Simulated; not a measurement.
# HgSe, r2SCANh: a self-consistent calculation at fixed positions

Program: an electronic-structure code (development build), plane waves with its own PAW datasets. The cell is strained, with displaced atoms. It was generated, and needn't be a real material.

## Input

Lengths are in Å, energies in eV and positions fractional. Keys for the starting density, mixing and convergence are left out.

```yaml
crystal:
  lattice:
    - [0.008523, 3.037799, 3.031454]
    - [3.016969, -0.007598, 3.047575]
    - [3.020105, 3.057056, -0.010734]
  atoms:
    - { symbol: Hg, position: [0.992765, 0.027174, 0.040433] }
    - { symbol: Se, position: [0.332697, 0.250777, 0.264891] }
kpoints:
  mp_grid: { grid: [3, 3, 3], shift: [0, 0, 0] }
magnetization:
  spin_polarized: false
scf:
  occupations: { method: fermi_dirac, width: 0.0861 }
hamiltonian:
  pseudopotentials: { kind: paw }
  xc: r2scanh
basis:
  ecutwfc: 500
```

## Result

The hybrid ran on the mesh above. Its free energy and density were then corrected to a 5×5×5 mesh, by adding the change that an r2SCAN run showed between the two meshes.

- Free energy: -19304.7207 eV per cell, -9652.3603 eV per atom (its zero depends on the PAW datasets)
- Valence electrons: 36
- k-points at the start of the run: 14
- Spin: not polarised

Electrons near each atom are the smooth valence density's integral over a sphere (radii in Å: Hg 1.40, Se 1.40). The spheres may overlap, only waves up to 11 Å⁻¹ are summed, and the values aren't ionic charges.

| Atom | Electrons |
|---|---|
| Hg 1 | 18.69 |
| Se 2 | 15.19 |

Long-wave Fourier components of the smooth valence density, as the integral over the cell of the density times exp(-iG·r), in electrons:

| h k l | d, Å | Re | Im |
|---|---|---|---|
| 0 0 1 | 3.519 | 12.4 | -15.4 |
| 0 1 0 | 3.514 | 13.7 | -14.3 |
| 1 1 1 | 3.503 | 19.9 | 4.54 |
| 1 0 0 | 3.490 | 8.00 | -9.71 |
| 1 0 1 | 3.051 | 3.40 | 3.73 |
| 1 1 0 | 3.045 | 3.04 | 3.95 |
| 0 1 1 | 3.014 | 0.56 | -4.12 |
| 0 1 -1 | 2.165 | 17.1 | 1.47 |
| 1 1 2 | 2.148 | 13.3 | -10.5 |
| 2 1 1 | 2.146 | 11.7 | -10.3 |
| 1 2 1 | 2.144 | 14.1 | -9.35 |
| 1 -1 0 | 2.140 | 15.7 | -2.17 |
| 1 0 -1 | 2.140 | 15.8 | -0.81 |
| 1 0 2 | 1.844 | 10.7 | 2.40 |

This state isn't known to be the ground state.
